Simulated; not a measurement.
# Cr2YCu3F7, a composed functional: a self-consistent calculation at fixed positions

Program: an electronic-structure code (development build), plane waves with its own PAW datasets. The cell is a known structure type with other elements put in, at an estimated volume. It was generated, and needn't be a real material.

## Input

Lengths are in Å, energies in eV and positions fractional. Keys for the starting density, mixing and convergence are left out.

```yaml
crystal:
  lattice:
    - [3.62808992, 0.0, 0.0]
    - [0.0, 3.68992301, 0.0]
    - [0.0, 0.0, 11.09018929]
  atoms:
    - { symbol: Cr, position: [0.5, 0.5, 0.1839] }
    - { symbol: Cr, position: [0.5, 0.5, 0.8161] }
    - { symbol: "Y", position: [0.5, 0.5, 0.5] }
    - { symbol: Cu, position: [0.0, 0.0, 0.0] }
    - { symbol: Cu, position: [0.0, 0.0, 0.3547] }
    - { symbol: Cu, position: [0.0, 0.0, 0.6453] }
    - { symbol: F, position: [0.0, 0.0, 0.1581] }
    - { symbol: F, position: [0.0, 0.0, 0.8419] }
    - { symbol: F, position: [0.5, 0.0, 0.3779] }
    - { symbol: F, position: [0.5, 0.0, 0.6221] }
    - { symbol: F, position: [0.0, 0.5, 0.3776] }
    - { symbol: F, position: [0.0, 0.5, 0.6224] }
    - { symbol: F, position: [0.0, 0.5, 0.0] }
kpoints:
  mp_grid: { grid: [5, 5, 2], shift: [0.0, 0.0, 0.0] }
magnetization:
  spin_polarized: false
scf:
  occupations: { method: fermi_dirac, width: 0.0147 }
  lower_state_search: "off"
hamiltonian:
  pseudopotentials: { kind: paw }
  xc: { exchange: r2scan, correlation: pbesol }
basis:
  ecutwfc: 500
```

## Result

- Free energy: -36213.7485 eV per cell, -2785.6730 eV per atom (its zero depends on the PAW datasets)
- Energy extrapolated to zero smearing: -36213.7380 eV per cell
- Valence electrons: 145
- k-points at the start of the run: 18
- Spin: not polarised

Electrons near each atom are the smooth valence density's integral over a sphere (radii in Å: Cr 1.40, Y 1.40, Cu 1.40, F 0.96). The spheres may overlap, only waves up to 11 Å⁻¹ are summed, and the values aren't ionic charges.

| Atom | Electrons |
|---|---|
| Cr 1 | 12.74 |
| Cr 2 | 12.74 |
| Y 3 | 9.14 |
| Cu 4 | 20.19 |
| Cu 5 | 19.96 |
| Cu 6 | 19.96 |
| F 7 | 6.81 |
| F 8 | 6.81 |
| F 9 | 6.91 |
| F 10 | 6.91 |
| F 11 | 6.89 |
| F 12 | 6.89 |
| F 13 | 6.81 |

Long-wave Fourier components of the smooth valence density, as its integral over the cell times exp(-iG·r), in electrons:

| h k l | d, Å | Re | Im |
|---|---|---|---|
| 0 0 1 | 11.090 | -8.80 | 0.00 |
| 0 0 2 | 5.545 | 2.78 | 0.00 |
| 0 0 3 | 3.697 | 28.5 | 0.00 |
| 0 1 0 | 3.690 | 26.0 | 0.00 |
| 1 0 0 | 3.628 | 37.7 | 0.00 |
| 0 1 1 | 3.501 | -5.21 | 0.00 |
| 0 1 -1 | 3.501 | -5.21 | 0.00 |
| 1 0 1 | 3.448 | 6.33 | 0.00 |
| 1 0 -1 | 3.448 | 6.33 | 0.00 |
| 0 1 2 | 3.072 | 4.95 | 0.00 |
| 0 1 -2 | 3.072 | 4.95 | 0.00 |
| 1 0 2 | 3.036 | 15.8 | 0.00 |
| 1 0 -2 | 3.036 | 15.8 | 0.00 |
| 0 0 4 | 2.772 | -29.8 | 0.00 |

This state isn't known to be the ground state.
